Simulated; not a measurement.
# Li2Ag2Nb2P2S2, PBEsol +U: a self-consistent calculation at fixed positions

Program: an electronic-structure code (development build), plane waves with its own PAW datasets. The cell is a stack of two films. It was generated, and needn't be a real material.

## Input

Lengths are in Å, energies in eV and positions fractional. Keys for the starting density, mixing and convergence are left out.

```yaml
crystal:
  lattice:
    - [3.283018, -0.048046, -0.008559]
    - [0.06695, -4.605395, -0.019935]
    - [-0.029744, 0.049717, 11.743491]
  atoms:
    - { symbol: Li, position: [0.817891, 0.236982, 0.087767] }
    - { symbol: Li, position: [0.834722, 0.742606, 0.273971] }
    - { symbol: Ag, position: [0.320815, 0.748601, 0.08968] }
    - { symbol: Ag, position: [0.305364, 0.234291, 0.271409] }
    - { symbol: Nb, position: [0.624121, 0.254529, 0.614658] }
    - { symbol: Nb, position: [0.132084, 0.752186, 0.895596] }
    - { symbol: P, position: [0.128152, 0.000857, 0.478226] }
    - { symbol: P, position: [0.133134, 0.517664, 0.47608] }
    - { symbol: S, position: [0.631577, 0.749776, 0.709887] }
    - { symbol: S, position: [0.142374, 0.258189, 0.795534] }
kpoints:
  mp_grid: { grid: [6, 4, 2], shift: [0.5, 0.0, 0.0] }
magnetization:
  spin_polarized: false
scf:
  occupations: { method: fermi_dirac }
  lower_state_search: "off"
hamiltonian:
  pseudopotentials: { kind: paw }
  xc: pbesol
  hubbard:
    projectors: all-electron-ortho-atomic
    sites: [{ species: Nb, l: d, u_eff: 1.59 }]
basis:
  ecutwfc: 420
```

## Result

- Free energy: -27689.4422 eV per cell, -2768.9442 eV per atom (its zero depends on the PAW datasets)
- Energy extrapolated to zero smearing: -27689.3367 eV per cell
- Valence electrons: 92
- k-points at the start of the run: 24
- Spin: not polarised

Electrons near each atom are the smooth valence density's integral over a sphere (radii in Å: Li 1.40, Ag 1.40, Nb 1.40, P 1.39, S 1.32). The spheres may overlap, only waves up to 11 Å⁻¹ are summed, and the values aren't ionic charges.

| Atom | Electrons |
|---|---|
| Li 1 | 2.70 |
| Li 2 | 2.73 |
| Ag 3 | 18.21 |
| Ag 4 | 18.02 |
| Nb 5 | 11.39 |
| Nb 6 | 11.22 |
| P 7 | 4.74 |
| P 8 | 4.69 |
| S 9 | 5.36 |
| S 10 | 5.36 |

Eigenvalues of the Hubbard occupation matrices (for one spin):

- Nb 5 4d: 0.33 0.40 0.43 0.45 0.48
- Nb 6 4d: 0.34 0.39 0.39 0.43 0.53

Long-wave Fourier components of the smooth valence density, as its integral over the cell times exp(-iG·r), in electrons:

| h k l | d, Å | Re | Im |
|---|---|---|---|
| 0 0 1 | 11.743 | 6.55 | -7.12 |
| 0 0 2 | 5.872 | -7.12 | -10.1 |
| 0 1 0 | 4.604 | 1.16 | 0.38 |
| 0 1 -1 | 4.298 | 5.58 | 26.2 |
| 0 1 1 | 4.274 | -5.43 | 22.8 |
| 0 0 3 | 3.914 | 0.95 | 6.40 |
| 0 1 -2 | 3.638 | -2.77 | 17.5 |
| 0 1 2 | 3.608 | 0.68 | 18.4 |
| 1 0 0 | 3.282 | -6.21 | -24.6 |
| 1 0 -1 | 3.165 | 18.7 | -18.3 |
| 1 0 1 | 3.157 | -14.2 | -8.24 |
| 0 1 -3 | 2.995 | -19.9 | -9.17 |
| 0 1 3 | 2.970 | 20.4 | -6.94 |
| 0 0 4 | 2.936 | -3.66 | -15.4 |

This state isn't known to be the ground state.
